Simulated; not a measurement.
# BaPbGe3, a composed functional: a self-consistent calculation at fixed positions

Program: an electronic-structure code (development build), plane waves with its own PAW datasets. The cell is a known structure type with other elements put in, at an estimated volume. It was generated, and needn't be a real material.

## Input

Lengths are in Å, energies in eV and positions fractional. Keys for the starting density, mixing and convergence are left out.

```yaml
crystal:
  lattice:
    - [0.0, 4.796002, 0.0]
    - [4.796002, 0.0, 0.0]
    - [2.398001, 2.398001, -5.377637]
  atoms:
    - { symbol: Ba, position: [0.0, 0.0, 0.0] }
    - { symbol: Pb, position: [0.6479, 0.6479, 0.7042] }
    - { symbol: Ge, position: [0.4004, 0.4004, 0.1992] }
    - { symbol: Ge, position: [0.7537, 0.2537, 0.4926] }
    - { symbol: Ge, position: [0.2537, 0.7537, 0.4926] }
kpoints:
  mp_grid: { grid: [3, 3, 2], shift: [0, 0, 0] }
magnetization:
  spin_polarized: false
scf:
  occupations: { method: fermi_dirac }
hamiltonian:
  pseudopotentials: { kind: paw }
  xc:
    exchange: pbe
    correlation: pbe
    exx: { coeff: 0.288, omega: 0.205 }
basis:
  ecutwfc: 420
```

## Result

The hybrid ran on the mesh above. Its free energy and density were then corrected to a 4×4×4 mesh, by adding the change that a PBE run showed between the two meshes.

- Free energy: -30753.3327 eV per cell, -6150.6665 eV per atom (its zero depends on the PAW datasets)
- Valence electrons: 66
- k-points at the start of the run: 8
- Spin: not polarised

Electrons near each atom are the smooth valence density's integral over a sphere (radii in Å: Ba 1.40, Pb 1.40, Ge 1.40). The spheres may overlap, only waves up to 11 Å⁻¹ are summed, and the values aren't ionic charges.

| Atom | Electrons |
|---|---|
| Ba 1 | 7.43 |
| Pb 2 | 12.40 |
| Ge 3 | 12.82 |
| Ge 4 | 12.83 |
| Ge 5 | 12.83 |

Long-wave Fourier components of the smooth valence density, as its integral over the cell times exp(-iG·r), in electrons:

| h k l | d, Å | Re | Im |
|---|---|---|---|
| 0 0 1 | 5.378 | -17.0 | -2.02 |
| 0 1 0 | 4.380 | -9.73 | 1.38 |
| 0 1 1 | 4.380 | -9.72 | -1.38 |
| 1 0 0 | 4.380 | -9.73 | 1.38 |
| 1 0 1 | 4.380 | -9.72 | -1.38 |
| 1 1 1 | 3.391 | 2.22 | 0.00 |
| 1 -1 0 | 3.391 | 2.24 | 0.00 |
| 0 1 2 | 2.872 | 12.6 | 6.47 |
| 0 1 -1 | 2.872 | 12.6 | -6.48 |
| 1 0 2 | 2.872 | 12.6 | 6.47 |
| 1 0 -1 | 2.872 | 12.6 | -6.48 |
| 1 1 0 | 2.869 | 22.8 | 1.17 |
| 1 1 2 | 2.869 | 22.8 | -1.17 |
| 1 -1 1 | 2.869 | 22.8 | -1.17 |

This state isn't known to be the ground state.
